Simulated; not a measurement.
# Sr2PdCl4, r2SCANh: a self-consistent calculation at fixed positions

Program: an electronic-structure code (development build), plane waves with its own PAW datasets. The cell is a known structure type with other elements put in, then strained and with its atoms displaced. It was generated, and needn't be a real material.

## Input

Lengths are in Å, energies in eV and positions fractional. Keys for the starting density, mixing and convergence are left out.

```yaml
crystal:
  lattice:
    - [7.148075, 0.01167, 0.149764]
    - [0.01167, 7.338734, -0.092872]
    - [0.094498, -0.0586, 4.50091]
  atoms:
    - { symbol: Sr, position: [0.033166, 0.501697, 0.499125] }
    - { symbol: Sr, position: [0.494502, 0.994317, 0.499017] }
    - { symbol: Pd, position: [0.003474, 0.015718, 0.008196] }
    - { symbol: Cl, position: [0.199122, 0.21249, 0.982755] }
    - { symbol: Cl, position: [0.760522, 0.212715, 0.979259] }
    - { symbol: Cl, position: [0.751787, 0.772421, 0.040618] }
    - { symbol: Cl, position: [0.199023, 0.785341, 0.039544] }
kpoints:
  mp_grid: { grid: [2, 1, 2], shift: [0, 0, 0] }
magnetization:
  spin_polarized: false
scf:
  occupations: { method: fermi_dirac, width: 0.0985 }
hamiltonian:
  pseudopotentials: { kind: paw }
  xc: r2scanh
basis:
  ecutwfc: 500
```

## Result

The hybrid ran on the mesh above. Its free energy and density were then corrected to a 3×3×4 mesh, by adding the change that an r2SCAN run showed between the two meshes.

- Free energy: -18438.7782 eV per cell, -2634.1112 eV per atom (its zero depends on the PAW datasets)
- Valence electrons: 66
- k-points at the start of the run: 4
- Spin: not polarised

Electrons near each atom are the smooth valence density's integral over a sphere (radii in Å: Sr 1.40, Pd 1.40, Cl 1.28). The spheres may overlap, only waves up to 11 Å⁻¹ are summed, and the values aren't ionic charges.

| Atom | Electrons |
|---|---|
| Sr 1 | 7.84 |
| Sr 2 | 7.84 |
| Pd 3 | 17.99 |
| Cl 4 | 6.59 |
| Cl 5 | 6.32 |
| Cl 6 | 6.23 |
| Cl 7 | 6.37 |

Long-wave Fourier components of the smooth valence density, as its integral over the cell times exp(-iG·r), in electrons:

| h k l | d, Å | Re | Im |
|---|---|---|---|
| 0 1 0 | 7.337 | 21.7 | -1.15 |
| 1 0 0 | 7.143 | 20.8 | -1.67 |
| 1 1 0 | 5.128 | 2.38 | -1.36 |
| 1 -1 0 | 5.108 | 2.64 | 2.58 |
| 0 0 1 | 4.497 | 22.5 | -2.23 |
| 1 0 1 | 3.880 | 16.9 | 0.67 |
| 0 1 -1 | 3.879 | 13.9 | -0.90 |
| 0 1 1 | 3.791 | 20.4 | -2.59 |
| 1 0 -1 | 3.736 | 16.6 | 2.35 |
| 0 2 0 | 3.668 | 7.92 | -3.25 |
| 2 0 0 | 3.572 | 7.90 | -7.06 |
| 1 -1 1 | 3.458 | 23.6 | -0.86 |
| 1 1 1 | 3.402 | 23.8 | -3.16 |
| 1 1 -1 | 3.361 | 23.0 | -2.31 |

This state isn't known to be the ground state.
